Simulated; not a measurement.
# Mg6Pd2, a composed functional: a self-consistent calculation at fixed positions

Program: an electronic-structure code (development build), plane waves with its own PAW datasets. The cell is a known structure type with other elements put in, at an estimated volume. It was generated, and needn't be a real material.

## Input

Lengths are in Å, energies in eV and positions fractional. Keys for the starting density, mixing and convergence are left out.

```yaml
crystal:
  lattice:
    - [4.548361, 0.0, 0.0]
    - [-2.274181, 3.938998, 0.0]
    - [0.0, 0.0, 8.269929]
  atoms:
    - { symbol: Mg, position: [0.0, 0.0, 0.25] }
    - { symbol: Mg, position: [0.0, 0.0, 0.75] }
    - { symbol: Pd, position: [0.3333, 0.6667, 0.25] }
    - { symbol: Pd, position: [0.6666, 0.3333, 0.75] }
    - { symbol: Mg, position: [0.3333, 0.6667, 0.583] }
    - { symbol: Mg, position: [0.6666, 0.3333, 0.083] }
    - { symbol: Mg, position: [0.3333, 0.6667, 0.917] }
    - { symbol: Mg, position: [0.6667, 0.3334, 0.417] }
kpoints:
  mp_grid: { grid: [3, 3, 1], shift: [0, 0, 0] }
magnetization:
  spin_polarized: false
scf:
  occupations: { method: gaussian, width: 0.0488 }
hamiltonian:
  pseudopotentials: { kind: paw }
  xc:
    exchange: pbe
    correlation: pbe
    exx: { coeff: 0.403, omega: 0.214 }
basis:
  ecutwfc: 420
```

## Result

The hybrid ran on the mesh above. Its free energy and density were then corrected to a 5×5×2 mesh, by adding the change that a PBE run showed between the two meshes.

- Free energy: -25503.1630 eV per cell, -3187.8954 eV per atom (its zero depends on the PAW datasets)
- Valence electrons: 96
- k-points at the start of the run: 5
- Spin: not polarised

Electrons near each atom are the smooth valence density's integral over a sphere (radii in Å: Mg 1.40, Pd 1.40). The spheres may overlap, only waves up to 11 Å⁻¹ are summed, and the values aren't ionic charges.

| Atom | Electrons |
|---|---|
| Mg 1 | 9.11 |
| Mg 2 | 9.11 |
| Pd 3 | 17.48 |
| Pd 4 | 17.48 |
| Mg 5 | 9.03 |
| Mg 6 | 9.03 |
| Mg 7 | 9.03 |
| Mg 8 | 9.03 |

Long-wave Fourier components of the smooth valence density, as its integral over the cell times exp(-iG·r), in electrons:

| h k l | d, Å | Re | Im |
|---|---|---|---|
| 0 0 2 | 4.135 | -28.5 | 0.00 |
| 0 1 0 | 3.939 | -14.0 | 0.00 |
| 1 -1 0 | 3.939 | -14.0 | -0.01 |
| 1 0 0 | 3.939 | -14.0 | -0.01 |
| 0 1 1 | 3.556 | 9.72 | 0.00 |
| 0 1 -1 | 3.556 | -9.70 | 0.00 |
| 1 -1 1 | 3.556 | 9.71 | 0.00 |
| 1 -1 -1 | 3.556 | -9.71 | 0.00 |
| 1 0 1 | 3.556 | -9.71 | -0.01 |
| 1 0 -1 | 3.556 | 9.70 | 0.00 |
| 0 1 2 | 2.852 | -9.63 | 0.00 |
| 0 1 -2 | 2.852 | -9.63 | 0.00 |
| 1 -1 2 | 2.852 | -9.63 | 0.00 |
| 1 -1 -2 | 2.852 | -9.63 | 0.00 |

This state isn't known to be the ground state.
